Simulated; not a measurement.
# KF6Nb, r2SCAN with spin-orbit coupling: a self-consistent calculation at fixed positions

Program: an electronic-structure code (development build), plane waves with its own PAW datasets. The cell is a known structure type with other elements put in, then strained and with its atoms displaced. It was generated, and needn't be a real material.

## Input

Lengths are in Å, energies in eV and positions fractional. Keys for the starting density, mixing and convergence are left out.

```yaml
crystal:
  lattice:
    - [4.072176, 2.289794, 2.582676]
    - [-4.021945, 2.190631, 2.592824]
    - [-0.060762, -4.609514, 2.69549]
  atoms:
    - { symbol: K, position: [0.981217, 0.984684, 0.009942] }
    - { symbol: F, position: [0.187467, 0.570782, 0.290737] }
    - { symbol: F, position: [0.320117, 0.217451, 0.599904] }
    - { symbol: F, position: [0.580216, 0.324578, 0.213849] }
    - { symbol: F, position: [0.791407, 0.404101, 0.699065] }
    - { symbol: F, position: [0.692553, 0.797358, 0.422008] }
    - { symbol: F, position: [0.430375, 0.683858, 0.785261] }
    - { symbol: Nb, position: [0.515484, 0.524323, 0.491844], spin: 1, spin_axis: [-0.01138, -0.86318, 0.50476] }
kpoints:
  mp_grid: { grid: [4, 4, 4], shift: [0.5, 0.0, 0.0] }
magnetization:
  noncollinear: true
  spin_orbit: true
scf:
  occupations: { method: fermi_dirac, width: 0.0668 }
hamiltonian:
  pseudopotentials: { kind: paw_fr }
  xc: r2scan
basis:
  ecutwfc: 500
```

## Result

- Free energy: -10966.9273 eV per cell, -1370.8659 eV per atom (its zero depends on the PAW datasets)
- Energy extrapolated to zero smearing: -10966.9273 eV per cell
- Valence electrons: 64
- k-points at the start of the run: 64
- Spin: spinor wavefunctions, with every site's spin moment under 0.01 μB

Electrons near each atom are the smooth valence density's integral over a sphere (radii in Å: K 1.40, F 0.96, Nb 1.40). The spheres may overlap, only waves up to 11 Å⁻¹ are summed, and the values aren't ionic charges.

| Atom | Electrons |
|---|---|
| K 1 | 7.76 |
| F 2 | 6.73 |
| F 3 | 6.75 |
| F 4 | 6.79 |
| F 5 | 6.74 |
| F 6 | 6.91 |
| F 7 | 6.79 |
| Nb 8 | 12.94 |

Long-wave Fourier components of the smooth valence density, as its integral over the cell times exp(-iG·r), in electrons:

| h k l | d, Å | Re | Im |
|---|---|---|---|
| 0 0 1 | 5.248 | -14.6 | -0.18 |
| 1 0 0 | 5.201 | -15.2 | 2.48 |
| 0 1 0 | 5.148 | -16.3 | 1.07 |
| 1 -1 0 | 4.046 | 14.7 | 0.72 |
| 1 0 -1 | 4.018 | 14.6 | 0.60 |
| 0 1 -1 | 3.934 | 11.9 | -1.22 |
| 0 1 1 | 3.462 | 13.6 | 0.35 |
| 1 0 1 | 3.438 | 13.7 | -2.28 |
| 1 1 0 | 3.365 | 12.5 | 0.15 |
| 1 -1 -1 | 3.236 | -6.72 | -0.31 |
| 1 -1 1 | 3.174 | -7.04 | -0.40 |
| 1 1 -1 | 3.102 | -6.99 | 2.38 |
| 0 0 2 | 2.624 | -3.22 | -1.19 |
| 1 1 1 | 2.623 | 23.1 | 1.73 |

This state isn't known to be the ground state.
